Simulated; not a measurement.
# PuO2, PBEsol +U with spin-orbit coupling: a self-consistent calculation at fixed positions

Program: an electronic-structure code (development build), plane waves with its own PAW datasets. The cell is a known structure type with other elements put in, at an estimated volume. It was generated, and needn't be a real material.

## Input

Lengths are in Å, energies in eV and positions fractional. Keys for the starting density, mixing and convergence are left out.

```yaml
crystal:
  lattice:
    - [0.0, 2.70822502, 2.70822502]
    - [2.70822502, 0.0, 2.70822502]
    - [2.70822502, 2.70822502, 0.0]
  atoms:
    - { symbol: Pu, position: [0.0, 0.0, 0.0] }
    - { symbol: O, position: [0.25, 0.25, 0.25] }
    - { symbol: O, position: [0.75, 0.75, 0.75] }
kpoints:
  mp_grid: { grid: [6, 6, 6], shift: [0.0, 0.0, 0.0] }
magnetization:
  noncollinear: true
  spin_orbit: true
scf:
  occupations: { method: gaussian, width: 0.0408 }
hamiltonian:
  pseudopotentials: { kind: paw_fr }
  xc: pbesol
  hubbard:
    projectors: all-electron-ortho-atomic
    sites: [{ species: Pu, l: f, u_eff: 4.67 }]
basis:
  ecutwfc: 420
```

## Result

- Free energy: -16098.4580 eV per cell, -5366.1527 eV per atom (its zero depends on the PAW datasets)
- Energy extrapolated to zero smearing: -16098.4580 eV per cell
- Valence electrons: 28
- k-points at the start of the run: 16
- Spin: spinor wavefunctions, with every site's spin moment under 0.01 μB

Electrons near each atom are the smooth valence density's integral over a sphere (radii in Å: Pu 1.40, O 0.95). The spheres may overlap, only waves up to 11 Å⁻¹ are summed, and the values aren't ionic charges.

| Atom | Electrons |
|---|---|
| Pu 1 | 13.13 |
| O 2 | 5.72 |
| O 3 | 5.72 |

Eigenvalues of the Hubbard occupation matrices (spin and orbital together):

- Pu 1 5f: 0.04 0.04 0.04 0.04 0.05 0.05 0.05 0.05 0.17 0.17 0.99 0.99 0.99 0.99

Long-wave Fourier components of the smooth valence density, as the integral over the cell of the density times exp(-iG·r), in electrons:

| h k l | d, Å | Re | Im |
|---|---|---|---|
| 0 1 0 | 3.127 | 7.72 | 0.00 |
| 1 0 0 | 3.127 | 7.72 | 0.00 |
| 0 0 1 | 3.127 | 7.72 | 0.00 |
| 1 1 1 | 3.127 | 7.72 | 0.00 |
| 0 1 1 | 2.708 | -2.12 | 0.00 |
| 1 0 1 | 2.708 | -2.12 | 0.00 |
| 1 1 0 | 2.708 | -2.12 | 0.00 |
| 1 -1 0 | 1.915 | 8.70 | 0.00 |
| 1 2 1 | 1.915 | 8.70 | 0.00 |
| 2 1 1 | 1.915 | 8.70 | 0.00 |
| 0 1 -1 | 1.915 | 8.70 | 0.00 |
| 1 0 -1 | 1.915 | 8.70 | 0.00 |
| 1 1 2 | 1.915 | 8.70 | 0.00 |
| 0 2 1 | 1.633 | 1.70 | 0.00 |

A later search on this cell and these settings reached a state 365 meV per atom lower, so the state above isn't the ground state. An open f shell has many self-consistent states, and a run often ends in a higher one.
